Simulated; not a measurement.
# Pr4Sn2S10N, PBE: a self-consistent calculation at fixed positions

Program: an electronic-structure code (development build), plane waves with its own PAW datasets. The cell is a crystal's, with a point defect. It was generated, and needn't be a real material.

## Input

Lengths are in Å, energies in eV and positions fractional. Keys for the starting density, mixing and convergence are left out.

```yaml
crystal:
  lattice:
    - [7.973135, -0.006421, 0.02453]
    - [-0.009209, 11.265665, -0.003139]
    - [0.012379, -0.001105, 4.028873]
  atoms:
    - { symbol: Pr, position: [0.424513, 0.168987, 0.464814] }
    - { symbol: Pr, position: [0.559884, 0.840849, 0.532705] }
    - { symbol: Pr, position: [0.935259, 0.32989, 0.524477] }
    - { symbol: Pr, position: [0.081168, 0.677115, 0.501225] }
    - { symbol: Sn, position: [0.987418, 0.010808, 0.99683] }
    - { symbol: Sn, position: [0.50942, 0.503312, 0.012937] }
    - { symbol: S, position: [0.817294, 0.072285, 0.504862] }
    - { symbol: S, position: [0.174099, 0.926869, 0.513731] }
    - { symbol: S, position: [0.321084, 0.422962, 0.491541] }
    - { symbol: S, position: [0.681296, 0.57988, 0.484767] }
    - { symbol: S, position: [0.143, 0.204608, 0.025978] }
    - { symbol: S, position: [0.840133, 0.797246, 0.019894] }
    - { symbol: S, position: [0.663783, 0.296343, 0.97857] }
    - { symbol: S, position: [0.346985, 0.706221, 0.00792] }
    - { symbol: S, position: [0.509707, 0.99232, 0.995033] }
    - { symbol: S, position: [0.999005, 0.494398, 0.995576] }
    - { symbol: "N", position: [0.753417, 0.133125, 0.970632] }
kpoints:
  mp_grid: { grid: [3, 2, 5], shift: [0.0, 0.0, 0.0] }
magnetization:
  spin_polarized: false
scf:
  occupations: { method: fermi_dirac }
  lower_state_search: "off"
hamiltonian:
  pseudopotentials: { kind: paw }
  xc: pbe
basis:
  ecutwfc: 420
```

## Result

- Free energy: -49206.6966 eV per cell, -2894.5116 eV per atom (its zero depends on the PAW datasets)
- Energy extrapolated to zero smearing: -49205.7682 eV per cell
- Valence electrons: 145
- k-points at the start of the run: 16
- Spin: not polarised

Electrons near each atom are the smooth valence density's integral over a sphere (radii in Å: Pr 1.40, Sn 1.40, S 1.32, N 1.02). The spheres may overlap, only waves up to 11 Å⁻¹ are summed, and the values aren't ionic charges.

| Atom | Electrons |
|---|---|
| Pr 1 | 10.32 |
| Pr 2 | 10.39 |
| Pr 3 | 10.36 |
| Pr 4 | 10.29 |
| Sn 5 | 12.31 |
| Sn 6 | 12.20 |
| S 7 | 5.45 |
| S 8 | 5.28 |
| S 9 | 5.27 |
| S 10 | 5.29 |
| S 11 | 5.37 |
| S 12 | 5.27 |
| S 13 | 5.43 |
| S 14 | 5.33 |
| S 15 | 5.42 |
| S 16 | 5.34 |
| N 17 | 4.63 |

Long-wave Fourier components of the smooth valence density, as its integral over the cell times exp(-iG·r), in electrons:

| h k l | d, Å | Re | Im |
|---|---|---|---|
| 0 1 0 | 11.266 | 4.72 | -4.12 |
| 1 0 0 | 7.973 | 0.29 | 5.42 |
| 1 -1 0 | 6.513 | 2.40 | 6.23 |
| 1 1 0 | 6.503 | 10.6 | 1.20 |
| 0 2 0 | 5.633 | 6.87 | -4.29 |
| 1 -2 0 | 4.604 | 1.73 | 3.75 |
| 1 2 0 | 4.597 | -4.88 | 1.39 |
| 0 0 1 | 4.029 | 0.87 | 0.57 |
| 2 0 0 | 3.986 | 27.6 | 0.01 |
| 0 1 -1 | 3.794 | 2.58 | -4.54 |
| 0 1 1 | 3.793 | 1.14 | -1.87 |
| 2 -1 0 | 3.760 | -13.7 | 0.32 |
| 2 1 0 | 3.756 | 10.6 | 4.19 |
| 0 3 0 | 3.755 | -2.76 | -3.07 |

This state isn't known to be the ground state.
